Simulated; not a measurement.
# Pt5La, r2SCAN: a self-consistent calculation at fixed positions

Program: an electronic-structure code (development build), plane waves with its own PAW datasets. The cell is a slab in vacuum. It was generated, and needn't be a real material.

## Input

Lengths are in Å, energies in eV and positions fractional. Keys for the starting density, mixing and convergence are left out.

```yaml
crystal:
  lattice:
    - [5.140127, 0.0, 0.0]
    - [-0.143286, -4.336694, 0.0]
    - [0.0, 0.0, 11.874015]
  atoms:
    - { symbol: Pt, position: [0.620595, 0.00855, 0.075768] }
    - { symbol: Pt, position: [0.145366, 0.032383, 0.187828] }
    - { symbol: Pt, position: [0.86507, 0.489804, 0.122908] }
    - { symbol: Pt, position: [0.057246, 0.47262, 0.328324] }
    - { symbol: Pt, position: [0.317602, 0.51217, 0.121534] }
    - { symbol: La, position: [0.618852, 0.993345, 0.310792] }
kpoints:
  mp_grid: { grid: [4, 4, 1], shift: [0.5, 0.5, 0.0] }
magnetization:
  spin_polarized: false
scf:
  occupations: { method: fermi_dirac }
  lower_state_search: "off"
hamiltonian:
  pseudopotentials: { kind: paw }
  xc: r2scan
basis:
  ecutwfc: 500
```

## Result

- Free energy: -68947.3045 eV per cell, -11491.2174 eV per atom (its zero depends on the PAW datasets)
- Energy extrapolated to zero smearing: -68947.2158 eV per cell
- Valence electrons: 101
- k-points at the start of the run: 8
- Spin: not polarised

Electrons near each atom are the smooth valence density's integral over a sphere (radii in Å: Pt 1.40, La 1.40). The spheres may overlap, only waves up to 11 Å⁻¹ are summed, and the values aren't ionic charges.

| Atom | Electrons |
|---|---|
| Pt 1 | 17.09 |
| Pt 2 | 17.36 |
| Pt 3 | 17.34 |
| Pt 4 | 17.00 |
| Pt 5 | 17.40 |
| La 6 | 8.22 |

Long-wave Fourier components of the smooth valence density, as its integral over the cell times exp(-iG·r), in electrons:

| h k l | d, Å | Re | Im |
|---|---|---|---|
| 0 0 1 | 11.874 | 35.2 | -72.9 |
| 0 0 2 | 5.937 | -15.7 | -36.4 |
| 1 0 0 | 5.137 | 10.8 | -4.32 |
| 1 0 1 | 4.715 | -15.9 | -9.78 |
| 1 0 -1 | 4.715 | -0.46 | 16.7 |
| 0 1 0 | 4.337 | -7.72 | -5.59 |
| 0 1 1 | 4.074 | -2.75 | 5.95 |
| 0 1 -1 | 4.074 | 6.44 | -6.94 |
| 0 0 3 | 3.958 | -9.50 | -23.8 |
| 1 0 2 | 3.885 | -15.7 | 18.5 |
| 1 0 -2 | 3.885 | -14.1 | 5.57 |
| 0 1 2 | 3.502 | 0.18 | 1.63 |
| 0 1 -2 | 3.502 | 1.13 | 3.18 |
| 1 -1 0 | 3.369 | -18.1 | 12.1 |

This state isn't known to be the ground state.
